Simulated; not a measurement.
# NaF11Zr2Pd, a composed functional +U: a self-consistent calculation at fixed positions

Program: an electronic-structure code (development build), plane waves with its own PAW datasets. The cell is a slab in vacuum. It was generated, and needn't be a real material.

## Input

Lengths are in Å, energies in eV and positions fractional. Keys for the starting density, mixing and convergence are left out.

```yaml
crystal:
  lattice:
    - [5.452698, 0.0, 0.0]
    - [2.935229, 7.30555, 0.0]
    - [0.0, 0.0, 21.45443877]
  atoms:
    - { symbol: Na, position: [0.866159, 0.794103, 0.60096921] }
    - { symbol: F, position: [0.16446, 0.201067, 0.53187685] }
    - { symbol: F, position: [0.723561, 0.614008, 0.41344921] }
    - { symbol: F, position: [0.435572, 0.409997, 0.47382234] }
    - { symbol: F, position: [0.207895, 0.676084, 0.39618841] }
    - { symbol: F, position: [0.673812, 0.132088, 0.54896721] }
    - { symbol: Zr, position: [0.436651, 0.146032, 0.47508882] }
    - { symbol: Zr, position: [0.436045, 0.676939, 0.47526057] }
    - { symbol: Pd, position: [0.859898, 0.289348, 0.60381159] }
    - { symbol: F, position: [0.298336, 0.939836, 0.4320545] }
    - { symbol: F, position: [0.572193, 0.862784, 0.514835] }
    - { symbol: F, position: [0.180162, 0.275442, 0.40150739] }
    - { symbol: F, position: [0.689299, 0.544514, 0.54931595] }
    - { symbol: F, position: [0.717519, 0.073174, 0.41543744] }
    - { symbol: F, position: [0.166464, 0.744379, 0.53338326] }
kpoints:
  mp_grid: { grid: [4, 3, 1], shift: [0.5, 0.0, 0.0] }
magnetization:
  spin_polarized: false
scf:
  occupations: { method: fermi_dirac, width: 0.0849 }
  lower_state_search: "off"
hamiltonian:
  pseudopotentials: { kind: paw }
  xc: { exchange: { rpbe: 0.36, slater: 0.64 }, correlation: vwn5 }
  hubbard: { projectors: atomic, sites: [{ species: Pd, l: d, u_eff: 2.76 }] }
efield:
  axis: 3
  dipole_correction: true
basis:
  ecutwfc: 420
```

## Result

- Free energy: -25503.1751 eV per cell, -1700.2117 eV per atom (its zero depends on the PAW datasets)
- Energy extrapolated to zero smearing: -25502.9738 eV per cell
- Valence electrons: 128
- k-points at the start of the run: 6
- Spin: not polarised

Electrons near each atom are the smooth valence density's integral over a sphere (radii in Å: Na 1.40, F 0.96, Zr 1.40, Pd 1.40). The spheres may overlap, only waves up to 11 Å⁻¹ are summed, and the values aren't ionic charges.

| Atom | Electrons |
|---|---|
| Na 1 | 8.24 |
| F 2 | 6.79 |
| F 3 | 6.63 |
| F 4 | 6.76 |
| F 5 | 6.52 |
| F 6 | 6.72 |
| Zr 7 | 10.71 |
| Zr 8 | 10.67 |
| Pd 9 | 16.95 |
| F 10 | 6.69 |
| F 11 | 6.77 |
| F 12 | 6.54 |
| F 13 | 6.69 |
| F 14 | 6.67 |
| F 15 | 6.81 |

Eigenvalues of the Hubbard occupation matrices (for one spin):

- Pd 9 4d: 0.79 0.87 1.00 1.00 1.00

Long-wave Fourier components of the smooth valence density, as its integral over the cell times exp(-iG·r), in electrons:

| h k l | d, Å | Re | Im |
|---|---|---|---|
| 0 0 1 | 21.454 | -115 | 0.35 |
| 0 0 2 | 10.727 | 80.6 | 0.10 |
| 0 1 0 | 7.306 | 1.56 | -5.15 |
| 0 0 3 | 7.152 | -37.7 | -1.28 |
| 0 1 1 | 6.916 | 4.39 | 2.71 |
| 0 1 -1 | 6.916 | -8.80 | 4.47 |
| 0 1 2 | 6.038 | -6.34 | 1.81 |
| 0 1 -2 | 6.038 | 13.7 | -1.34 |
| 0 0 4 | 5.364 | 0.50 | 2.19 |
| 1 1 0 | 5.155 | 3.10 | -9.37 |
| 0 1 3 | 5.111 | 4.00 | -6.21 |
| 0 1 -3 | 5.111 | -13.8 | -2.35 |
| 1 0 0 | 5.060 | -11.7 | 6.13 |
| 1 1 1 | 5.013 | 1.91 | 12.6 |

This state isn't known to be the ground state.
